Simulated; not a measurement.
# AlNi, r2SCANh: a self-consistent calculation at fixed positions

Program: an electronic-structure code (development build), plane waves with its own PAW datasets. The cell matches entry 9008802 of the Crystallography Open Database, at 1.047 times its volume per atom.

## Input

Lengths are in Å, energies in eV and positions fractional. Keys for the starting density, mixing and convergence are left out.

```yaml
crystal:
  lattice:
    - [2.92549, 0.0, 0.0]
    - [0.0, 2.92549, 0.0]
    - [0.0, 0.0, 2.92549]
  atoms:
    - { symbol: Al, position: [0.0, 0.0, 0.0] }
    - { symbol: Ni, position: [0.5, 0.5, 0.5] }
kpoints:
  mp_grid: { grid: [4, 4, 4], shift: [0, 0, 0] }
magnetization:
  spin_polarized: false
scf:
  occupations: { method: gaussian, width: 0.0102 }
hamiltonian:
  pseudopotentials: { kind: paw }
  xc: r2scanh
basis:
  ecutwfc: 500
```

## Result

The hybrid ran on the mesh above. Its free energy and density were then corrected to a 6×6×6 mesh, by adding the change that an r2SCAN run showed between the two meshes.

- Free energy: -6385.6849 eV per cell, -3192.8424 eV per atom (its zero depends on the PAW datasets)
- Valence electrons: 21
- k-points at the start of the run: 10
- Spin: not polarised

Electrons near each atom are the smooth valence density's integral over a sphere (radii in Å: Al 1.40, Ni 1.38). The spheres may overlap, only waves up to 11 Å⁻¹ are summed, and the values aren't ionic charges.

| Atom | Electrons |
|---|---|
| Al 1 | 2.52 |
| Ni 2 | 17.96 |

Long-wave Fourier components of the smooth valence density, as its integral over the cell times exp(-iG·r), in electrons:

| h k l | d, Å | Re | Im |
|---|---|---|---|
| 0 0 1 | 2.925 | -13.1 | 0.00 |
| 0 1 0 | 2.925 | -13.1 | 0.00 |
| 1 0 0 | 2.925 | -13.1 | 0.00 |
| 0 1 1 | 2.069 | 10.6 | 0.00 |
| 0 1 -1 | 2.069 | 10.6 | 0.00 |
| 1 0 1 | 2.069 | 10.6 | 0.00 |
| 1 0 -1 | 2.069 | 10.6 | 0.00 |
| 1 1 0 | 2.069 | 10.6 | 0.00 |
| 1 -1 0 | 2.069 | 10.6 | 0.00 |
| 1 1 1 | 1.689 | -9.14 | 0.00 |
| 1 1 -1 | 1.689 | -9.14 | 0.00 |
| 1 -1 1 | 1.689 | -9.14 | 0.00 |
| 1 -1 -1 | 1.689 | -9.14 | 0.00 |
| 0 0 2 | 1.463 | 7.52 | 0.00 |

This state isn't known to be the ground state.
